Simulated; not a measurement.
# AgDy, r2SCAN: a self-consistent calculation at fixed positions

Program: an electronic-structure code (development build), plane waves with its own PAW datasets. The cell is a known structure type with other elements put in, then strained and with its atoms displaced. It was generated, and needn't be a real material.

## Input

Lengths are in Å, energies in eV and positions fractional. Keys for the starting density, mixing and convergence are left out.

```yaml
crystal:
  lattice:
    - [3.561432, -0.014059, 0.010063]
    - [-0.014059, 3.579389, 0.005968]
    - [0.010063, 0.005968, 3.578648]
  atoms:
    - { symbol: Ag, position: [0.453775, 0.465168, 0.505933] }
    - { symbol: Dy, position: [0.007547, 0.020394, 0.013027] }
kpoints:
  mp_grid: { grid: [5, 5, 5], shift: [0.5, 0.0, 0.0] }
magnetization:
  spin_polarized: false
scf:
  occupations: { method: fermi_dirac, width: 0.122 }
  lower_state_search: standard
hamiltonian:
  pseudopotentials: { kind: paw }
  xc: r2scan
basis:
  ecutwfc: 500
```

## Result

- Free energy: -18218.0194 eV per cell, -9109.0097 eV per atom (its zero depends on the PAW datasets)
- Energy extrapolated to zero smearing: -18217.8218 eV per cell
- Valence electrons: 39
- k-points at the start of the run: 63
- Spin: not polarised

Electrons near each atom are the smooth valence density's integral over a sphere (radii in Å: Ag 1.40, Dy 1.40). The spheres may overlap, only waves up to 11 Å⁻¹ are summed, and the values aren't ionic charges.

| Atom | Electrons |
|---|---|
| Ag 1 | 18.22 |
| Dy 2 | 17.87 |

Long-wave Fourier components of the smooth valence density, as its integral over the cell times exp(-iG·r), in electrons:

| h k l | d, Å | Re | Im |
|---|---|---|---|
| 0 1 0 | 3.579 | 0.16 | -4.90 |
| 0 0 1 | 3.579 | -0.10 | -0.63 |
| 1 0 0 | 3.561 | 0.50 | -4.74 |
| 0 1 1 | 2.535 | 21.6 | -0.33 |
| 1 -1 0 | 2.535 | 22.0 | 1.68 |
| 1 0 1 | 2.531 | 21.5 | 1.32 |
| 0 1 -1 | 2.526 | 21.6 | 2.26 |
| 1 0 -1 | 2.517 | 21.3 | 3.88 |
| 1 1 0 | 2.515 | 20.3 | 3.38 |
| 1 -1 1 | 2.070 | 0.48 | -0.31 |
| 1 -1 -1 | 2.067 | 0.40 | 0.54 |
| 1 1 1 | 2.064 | 1.13 | -6.23 |
| 1 1 -1 | 2.051 | 1.69 | -5.29 |
| 0 2 0 | 1.790 | 13.6 | 1.12 |

This state isn't known to be the ground state.
